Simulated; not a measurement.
# F6FeSnCl, r2SCAN: a self-consistent calculation at fixed positions

Program: an electronic-structure code (development build), plane waves with its own PAW datasets. The cell is a crystal's, with a point defect. It was generated, and needn't be a real material.

## Input

Lengths are in Å, energies in eV and positions fractional. Keys for the starting density, mixing and convergence are left out.

```yaml
crystal:
  lattice:
    - [5.598539, -0.050784, 0.010639]
    - [-2.84325, 4.810885, 0.030232]
    - [-2.804466, 1.657071, 4.959905]
  atoms:
    - { symbol: F, position: [0.454784, 0.987989, 0.253547] }
    - { symbol: F, position: [0.000518, 0.184087, 0.249633] }
    - { symbol: F, position: [0.774595, 0.575343, 0.236452] }
    - { symbol: F, position: [0.575236, 0.012739, 0.739537] }
    - { symbol: F, position: [0.043403, 0.847503, 0.771862] }
    - { symbol: F, position: [0.174939, 0.438871, 0.745186] }
    - { symbol: Fe, position: [0.506082, 0.518812, 0.501216] }
    - { symbol: Sn, position: [0.983272, 0.994088, 0.995763] }
    - { symbol: Cl, position: [0.416485, 0.783583, 0.951581] }
kpoints:
  mp_grid: { grid: [4, 4, 4], shift: [0.0, 0.0, 0.5] }
magnetization:
  spin_polarized: false
scf:
  occupations: { method: fermi_dirac }
  lower_state_search: "off"
hamiltonian:
  pseudopotentials: { kind: paw }
  xc: r2scan
basis:
  ecutwfc: 500
```

## Result

- Free energy: -16453.9817 eV per cell, -1828.2202 eV per atom (its zero depends on the PAW datasets)
- Energy extrapolated to zero smearing: -16453.8794 eV per cell
- Valence electrons: 79
- k-points at the start of the run: 32
- Spin: not polarised

Electrons near each atom are the smooth valence density's integral over a sphere (radii in Å: F 0.96, Fe 1.40, Sn 1.40, Cl 1.28). The spheres may overlap, only waves up to 11 Å⁻¹ are summed, and the values aren't ionic charges.

| Atom | Electrons |
|---|---|
| F 1 | 6.64 |
| F 2 | 6.64 |
| F 3 | 6.69 |
| F 4 | 6.93 |
| F 5 | 6.72 |
| F 6 | 6.68 |
| Fe 7 | 14.61 |
| Sn 8 | 12.11 |
| Cl 9 | 7.14 |

Long-wave Fourier components of the smooth valence density, as its integral over the cell times exp(-iG·r), in electrons:

| h k l | d, Å | Re | Im |
|---|---|---|---|
| 0 0 1 | 4.953 | 2.81 | 1.47 |
| 1 -1 -1 | 4.634 | 0.28 | 4.65 |
| 1 0 0 | 4.577 | -2.65 | -0.93 |
| 0 1 0 | 4.535 | 5.26 | 6.70 |
| 1 -1 0 | 4.066 | 13.8 | 6.38 |
| 0 1 1 | 4.050 | 17.1 | 5.10 |
| 1 0 -1 | 4.008 | 10.4 | -2.58 |
| 1 -1 -2 | 2.959 | 22.4 | 2.62 |
| 1 0 1 | 2.952 | 25.6 | 0.48 |
| 0 1 -1 | 2.913 | 24.2 | 2.18 |
| 2 -1 -1 | 2.799 | 6.47 | 3.19 |
| 1 -2 -1 | 2.793 | 5.81 | 0.76 |
| 1 1 0 | 2.750 | 8.81 | -4.96 |
| 0 1 2 | 2.541 | -10.6 | 6.04 |

This state isn't known to be the ground state.
